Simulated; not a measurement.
# F6AgO2, B3LYP: a self-consistent calculation at fixed positions

Program: an electronic-structure code (development build), plane waves with its own PAW datasets. The cell is a known structure type with other elements put in, at an estimated volume. It was generated, and needn't be a real material.

## Input

Lengths are in Å, energies in eV and positions fractional. Keys for the starting density, mixing and convergence are left out.

```yaml
crystal:
  lattice:
    - [4.964705, 0.0, 0.0]
    - [-1.048686, 4.893764, 0.0]
    - [-0.055664, -1.023405, 4.932822]
  atoms:
    - { symbol: F, position: [0.306, 0.951, 0.202] }
    - { symbol: F, position: [0.694, 0.049, 0.798] }
    - { symbol: Ag, position: [0.0, 0.0, 0.0] }
    - { symbol: F, position: [0.227, 0.318, 0.909] }
    - { symbol: F, position: [0.773, 0.682, 0.091] }
    - { symbol: O, position: [0.459, 0.569, 0.448] }
    - { symbol: O, position: [0.541, 0.431, 0.552] }
    - { symbol: F, position: [0.083, 0.764, 0.679] }
    - { symbol: F, position: [0.917, 0.236, 0.321] }
kpoints:
  mp_grid: { grid: [2, 2, 2], shift: [0, 0, 0] }
magnetization:
  spin_polarized: false
scf:
  occupations: { method: fermi_dirac }
hamiltonian:
  pseudopotentials: { kind: paw }
  xc: b3lyp
basis:
  ecutwfc: 420
```

## Result

The hybrid ran on the mesh above. Its free energy and density were then corrected to a 4×4×4 mesh, by adding the change that a BLYP run showed between the two meshes.

- Free energy: -13587.9364 eV per cell, -1509.7707 eV per atom (its zero depends on the PAW datasets)
- Valence electrons: 73
- k-points at the start of the run: 8
- Spin: not polarised

Electrons near each atom are the smooth valence density's integral over a sphere (radii in Å: F 0.96, Ag 1.40, O 0.95). The spheres may overlap, only waves up to 11 Å⁻¹ are summed, and the values aren't ionic charges.

| Atom | Electrons |
|---|---|
| F 1 | 6.64 |
| F 2 | 6.64 |
| Ag 3 | 19.07 |
| F 4 | 6.65 |
| F 5 | 6.65 |
| O 6 | 6.17 |
| O 7 | 6.17 |
| F 8 | 6.64 |
| F 9 | 6.64 |

Long-wave Fourier components of the smooth valence density, as its integral over the cell times exp(-iG·r), in electrons:

| h k l | d, Å | Re | Im |
|---|---|---|---|
| 0 0 1 | 4.933 | 15.1 | 0.00 |
| 1 0 0 | 4.847 | 14.4 | 0.00 |
| 0 1 0 | 4.792 | 14.4 | 0.00 |
| 0 1 -1 | 3.850 | 20.8 | 0.00 |
| 1 -1 0 | 3.848 | 18.8 | 0.00 |
| 1 0 -1 | 3.555 | 17.2 | 0.00 |
| 1 0 1 | 3.367 | 17.1 | 0.00 |
| 1 -1 1 | 3.228 | 13.7 | 0.00 |
| 0 1 1 | 3.134 | 18.3 | 0.00 |
| 1 1 0 | 3.090 | 15.7 | 0.00 |
| 1 -1 -1 | 2.872 | 14.2 | 0.00 |
| 1 1 -1 | 2.839 | 13.0 | 0.00 |
| 0 0 2 | 2.466 | 6.05 | 0.00 |
| 1 1 1 | 2.443 | -24.2 | 0.00 |

This state isn't known to be the ground state.
